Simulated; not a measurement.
# Re2Pb2Cl2O8, PBE: a self-consistent calculation at fixed positions

Program: an electronic-structure code (development build), plane waves with its own PAW datasets. The cell is strained, with displaced atoms. It was generated, and needn't be a real material.

## Input

Lengths are in Å, energies in eV and positions fractional. Keys for the starting density, mixing and convergence are left out.

```yaml
crystal:
  lattice:
    - [5.613532, 0.120722, -0.042765]
    - [0.200613, 9.054316, 0.062332]
    - [-0.033622, 0.02949, 4.669417]
  atoms:
    - { symbol: Re, position: [0.0009, 0.132266, 0.242982] }
    - { symbol: Re, position: [0.496288, 0.866258, 0.759309] }
    - { symbol: Pb, position: [0.508096, 0.324837, 0.717331] }
    - { symbol: Pb, position: [0.994564, 0.680602, 0.207339] }
    - { symbol: Cl, position: [0.509595, 0.53847, 0.151229] }
    - { symbol: Cl, position: [0.990434, 0.467846, 0.668976] }
    - { symbol: O, position: [0.013035, 0.945699, 0.129655] }
    - { symbol: O, position: [0.496861, 0.040678, 0.647358] }
    - { symbol: O, position: [0.244613, 0.220432, 0.136661] }
    - { symbol: O, position: [0.249, 0.777338, 0.626436] }
    - { symbol: O, position: [0.741867, 0.211427, 0.156127] }
    - { symbol: O, position: [0.742188, 0.77063, 0.640131] }
    - { symbol: O, position: [0.009602, 0.134516, 0.612261] }
    - { symbol: O, position: [0.50361, 0.873647, 0.11427] }
kpoints:
  mp_grid: { grid: [3, 2, 4], shift: [0.0, 0.0, 0.0] }
magnetization:
  spin_polarized: false
scf:
  occupations: { method: fermi_dirac }
  lower_state_search: "off"
hamiltonian:
  pseudopotentials: { kind: paw }
  xc: pbe
basis:
  ecutwfc: 420
```

## Result

- Free energy: -52248.0375 eV per cell, -3732.0027 eV per atom (its zero depends on the PAW datasets)
- Energy extrapolated to zero smearing: -52248.0375 eV per cell
- Valence electrons: 120
- k-points at the start of the run: 14
- Spin: not polarised

Electrons near each atom are the smooth valence density's integral over a sphere (radii in Å: Re 1.40, Pb 1.40, Cl 1.28, O 0.95). The spheres may overlap, only waves up to 11 Å⁻¹ are summed, and the values aren't ionic charges.

| Atom | Electrons |
|---|---|
| Re 1 | 16.06 |
| Re 2 | 16.27 |
| Pb 3 | 11.70 |
| Pb 4 | 11.72 |
| Cl 5 | 6.20 |
| Cl 6 | 6.20 |
| O 7 | 5.73 |
| O 8 | 5.87 |
| O 9 | 5.81 |
| O 10 | 5.75 |
| O 11 | 5.91 |
| O 12 | 5.81 |
| O 13 | 5.74 |
| O 14 | 5.85 |

Long-wave Fourier components of the smooth valence density, as its integral over the cell times exp(-iG·r), in electrons:

| h k l | d, Å | Re | Im |
|---|---|---|---|
| 0 1 0 | 9.047 | 17.8 | 1.00 |
| 1 0 0 | 5.609 | -0.31 | 0.48 |
| 1 1 0 | 4.864 | -0.12 | -7.00 |
| 1 -1 0 | 4.676 | -0.05 | 3.31 |
| 0 0 1 | 4.669 | 1.94 | 0.28 |
| 0 2 0 | 4.524 | -16.8 | -0.40 |
| 0 1 1 | 4.172 | -4.37 | -0.98 |
| 0 1 -1 | 4.126 | 5.96 | 1.13 |
| 1 0 -1 | 3.615 | -1.90 | 29.3 |
| 1 2 0 | 3.599 | -0.09 | -32.9 |
| 1 0 1 | 3.562 | -1.61 | -29.1 |
| 1 -2 0 | 3.448 | -1.57 | 31.6 |
| 1 1 -1 | 3.378 | 1.56 | 14.8 |
| 1 1 1 | 3.358 | 3.62 | -13.6 |

This state isn't known to be the ground state.
